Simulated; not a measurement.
# Fe4Cl4O4, PBE +U: a self-consistent calculation at fixed positions

Program: an electronic-structure code (development build), plane waves with its own PAW datasets. The cell is a known structure type with other elements put in, at an estimated volume. It was generated, and needn't be a real material.

## Input

Lengths are in Å, energies in eV and positions fractional. Keys for the starting density, mixing and convergence are left out.

```yaml
crystal:
  lattice:
    - [7.51936718, 0.0, 0.0]
    - [0.0, 3.35296321, 0.0]
    - [0.0, 0.0, 7.96576743]
  atoms:
    - { symbol: Fe, position: [0.0, 0.5, 0.122], spin: 4.0 }
    - { symbol: Fe, position: [0.5, 0.5, 0.122], spin: 4.0 }
    - { symbol: Fe, position: [0.25, 0.0, 0.878], spin: 4.0 }
    - { symbol: Fe, position: [0.75, 0.0, 0.878], spin: 4.0 }
    - { symbol: Cl, position: [0.0, 0.0, 0.32] }
    - { symbol: Cl, position: [0.5, 0.0, 0.32] }
    - { symbol: Cl, position: [0.25, 0.5, 0.68] }
    - { symbol: Cl, position: [0.75, 0.5, 0.68] }
    - { symbol: O, position: [0.0, 0.0, 0.935] }
    - { symbol: O, position: [0.5, 0.0, 0.935] }
    - { symbol: O, position: [0.25, 0.5, 0.065] }
    - { symbol: O, position: [0.75, 0.5, 0.065] }
kpoints:
  mp_grid: { grid: [3, 5, 3], shift: [0.5, 0.0, 0.5] }
magnetization:
  spin_polarized: true
scf:
  occupations: { method: fermi_dirac }
hamiltonian:
  pseudopotentials: { kind: paw }
  xc: pbe
  hubbard:
    projectors: atomic
    sites: [{ species: Fe, l: d, u: 4.14, j: 0.72 }]
basis:
  ecutwfc: 420
```

## Result

- Free energy: -24505.1212 eV per cell, -2042.0934 eV per atom (its zero depends on the PAW datasets)
- Energy extrapolated to zero smearing: -24505.1207 eV per cell
- Valence electrons: 116
- k-points at the start of the run: 23 (the crystal's symmetry wasn't imposed)
- Spin: collinear
- Total spin moment of the cell: about 0.0 μB

Electrons near each atom are the smooth valence density's integral over a sphere (radii in Å: Fe 1.40, Cl 1.28, O 0.95). The spheres may overlap, only waves up to 11 Å⁻¹ are summed, and the values aren't ionic charges. The spin moments are the program's own, from other spheres that don't overlap.

| Atom | Electrons | Spin moment, μB |
|---|---|---|
| Fe 1 | 15.64 | -3.67 |
| Fe 2 | 15.64 | 3.67 |
| Fe 3 | 15.64 | -3.67 |
| Fe 4 | 15.64 | 3.67 |
| Cl 5 | 6.28 | -0.19 |
| Cl 6 | 6.28 | 0.19 |
| Cl 7 | 6.28 | -0.19 |
| Cl 8 | 6.28 | 0.19 |
| O 9 | 5.69 | -0.16 |
| O 10 | 5.69 | 0.16 |
| O 11 | 5.69 | -0.16 |
| O 12 | 5.69 | 0.16 |

Long-wave Fourier components of the smooth valence density, as its integral over the cell times exp(-iG·r), in electrons:

| h k l | d, Å | Re | Im |
|---|---|---|---|
| 0 0 1 | 7.966 | 53.4 | 0.00 |
| 0 0 2 | 3.983 | 3.75 | 0.00 |
| 2 0 1 | 3.400 | 0.00 | -40.0 |
| 2 0 -1 | 3.400 | 0.00 | 40.0 |
| 0 1 1 | 3.090 | 0.00 | 25.4 |
| 0 1 -1 | 3.090 | 0.00 | -25.4 |
| 2 0 2 | 2.734 | 0.00 | -21.0 |
| 2 0 -2 | 2.734 | 0.00 | 21.0 |
| 0 0 3 | 2.655 | -11.1 | 0.00 |
| 0 1 2 | 2.565 | 0.00 | 60.6 |
| 0 1 -2 | 2.565 | 0.00 | -60.6 |
| 2 1 0 | 2.502 | -14.1 | 0.00 |
| 2 -1 0 | 2.502 | -14.1 | 0.00 |
| 2 1 1 | 2.387 | -18.0 | 0.00 |

This state isn't known to be the ground state.
